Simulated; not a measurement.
# Bi2Cl4As2S2, r2SCAN: a self-consistent calculation at fixed positions

Program: an electronic-structure code (development build), plane waves with its own PAW datasets. The cell is a known structure type with other elements put in, then strained and with its atoms displaced. It was generated, and needn't be a real material.

## Input

Lengths are in Å, energies in eV and positions fractional. Keys for the starting density, mixing and convergence are left out.

```yaml
crystal:
  lattice:
    - [4.103107, -0.058243, -0.029471]
    - [2.145367, -6.487845, -0.01399]
    - [0.063835, 0.001002, -8.759281]
  atoms:
    - { symbol: Bi, position: [0.309667, 0.405936, 0.742589] }
    - { symbol: Bi, position: [0.696098, 0.59944, 0.246123] }
    - { symbol: Cl, position: [0.333359, 0.300351, 0.42941] }
    - { symbol: Cl, position: [0.65839, 0.707016, 0.939171] }
    - { symbol: Cl, position: [0.645487, 0.706369, 0.565021] }
    - { symbol: Cl, position: [0.374822, 0.284778, 0.063402] }
    - { symbol: As, position: [0.004445, 0.995333, 0.498927] }
    - { symbol: As, position: [0.006943, 0.996471, 0.000567] }
    - { symbol: S, position: [0.941966, 0.12638, 0.752498] }
    - { symbol: S, position: [0.05847, 0.879972, 0.244875] }
kpoints:
  mp_grid: { grid: [5, 3, 2], shift: [0.5, 0.0, 0.5] }
magnetization:
  spin_polarized: false
scf:
  occupations: { method: fermi_dirac }
  lower_state_search: "off"
hamiltonian:
  pseudopotentials: { kind: paw }
  xc: r2scan
basis:
  ecutwfc: 500
```

## Result

- Free energy: -40698.3132 eV per cell, -4069.8313 eV per atom (its zero depends on the PAW datasets)
- Energy extrapolated to zero smearing: -40698.2063 eV per cell
- Valence electrons: 100
- k-points at the start of the run: 15
- Spin: not polarised

Electrons near each atom are the smooth valence density's integral over a sphere (radii in Å: Bi 1.40, Cl 1.28, As 1.40, S 1.32). The spheres may overlap, only waves up to 11 Å⁻¹ are summed, and the values aren't ionic charges.

| Atom | Electrons |
|---|---|
| Bi 1 | 12.57 |
| Bi 2 | 12.58 |
| Cl 3 | 6.17 |
| Cl 4 | 6.18 |
| Cl 5 | 6.17 |
| Cl 6 | 6.16 |
| As 7 | 13.86 |
| As 8 | 13.96 |
| S 9 | 5.43 |
| S 10 | 5.47 |

Long-wave Fourier components of the smooth valence density, as its integral over the cell times exp(-iG·r), in electrons:

| h k l | d, Å | Re | Im |
|---|---|---|---|
| 0 0 1 | 8.759 | 0.14 | -0.46 |
| 0 1 0 | 6.457 | 7.00 | 0.88 |
| 0 1 -1 | 5.199 | -10.2 | 0.65 |
| 0 1 1 | 5.196 | 11.8 | -0.16 |
| 0 0 2 | 4.379 | 8.88 | -1.44 |
| 1 1 0 | 3.942 | 13.4 | -0.03 |
| 1 0 0 | 3.877 | 12.0 | -0.44 |
| 0 1 -2 | 3.625 | 29.1 | -0.04 |
| 0 1 2 | 3.623 | 29.7 | 1.45 |
| 1 1 1 | 3.613 | -9.44 | 0.26 |
| 1 1 -1 | 3.576 | 10.1 | -0.75 |
| 1 0 1 | 3.564 | 8.86 | 0.95 |
| 1 0 -1 | 3.527 | -9.57 | 1.38 |
| 0 2 0 | 3.228 | 13.6 | 0.80 |

This state isn't known to be the ground state.
